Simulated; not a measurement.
# SSiH3F, a composed functional: a self-consistent calculation at fixed positions

Program: an electronic-structure code (development build), plane waves with its own PAW datasets. The system is an isolated atom, molecule or cluster in a periodic box.

## Input

Lengths are in Å, energies in eV and positions fractional. Keys for the starting density, mixing and convergence are left out.

```yaml
crystal:
  lattice:
    - [12.473866, 0.0, 0.0]
    - [0.0, 10.815267, 0.0]
    - [0.0, 0.0, 10.647343]
  atoms:
    - { symbol: S, position: [0.592960648, 0.598346348, 0.425179241] }
    - { symbol: Si, position: [0.439422815, 0.511738694, 0.463425062] }
    - { symbol: H, position: [0.656495838, 0.514292911, 0.489808109] }
    - { symbol: H, position: [0.434815347, 0.396182994, 0.402431378] }
    - { symbol: H, position: [0.428433262, 0.494404517, 0.597568622] }
    - { symbol: F, position: [0.343504162, 0.603817006, 0.412308936] }
kpoints:
  mp_grid: { grid: [1, 1, 1], shift: [0.0, 0.0, 0.0] }
magnetization:
  spin_polarized: false
scf:
  occupations: { method: fermi_dirac }
  lower_state_search: "off"
hamiltonian:
  pseudopotentials: { kind: paw }
  xc: { exchange: { rpw86: 0.22, pbe: 0.78 }, correlation: lda }
basis:
  ecutwfc: 420
```

## Result

- Free energy: -2445.8680 eV per cell, -407.6447 eV per atom (its zero depends on the PAW datasets)
- Energy extrapolated to zero smearing: -2445.8680 eV per cell
- Valence electrons: 20
- k-points at the start of the run: 1
- Spin: not polarised

Electrons near each atom are the smooth valence density's integral over a sphere (radii in Å: S 1.32, Si 1.40, H 0.66, F 0.96). The spheres may overlap, only waves up to 11 Å⁻¹ are summed, and the values aren't ionic charges.

| Atom | Electrons |
|---|---|
| S 1 | 5.51 |
| Si 2 | 4.77 |
| H 3 | 0.72 |
| H 4 | 0.79 |
| H 5 | 0.77 |
| F 6 | 6.76 |

Long-wave Fourier components of the smooth valence density, as its integral over the cell times exp(-iG·r), in electrons:

| h k l | d, Å | Re | Im |
|---|---|---|---|
| 1 0 0 | 12.474 | -14.3 | -4.00 |
| 0 1 0 | 10.815 | -16.2 | 7.29 |
| 0 0 1 | 10.647 | -16.8 | -7.08 |
| 1 1 0 | 8.171 | 13.2 | -1.38 |
| 1 -1 0 | 8.171 | 10.2 | 7.89 |
| 1 0 1 | 8.098 | 10.2 | 8.01 |
| 1 0 -1 | 8.098 | 13.8 | -1.46 |
| 0 1 1 | 7.588 | 17.0 | -0.65 |
| 0 1 -1 | 7.588 | 10.4 | -11.6 |
| 1 1 1 | 6.482 | -11.7 | -3.36 |
| 1 1 -1 | 6.482 | -10.5 | 5.84 |
| 1 -1 1 | 6.482 | -5.20 | -9.26 |
| 1 -1 -1 | 6.482 | -12.0 | -3.88 |
| 2 0 0 | 6.237 | 2.28 | 4.01 |

This state isn't known to be the ground state.
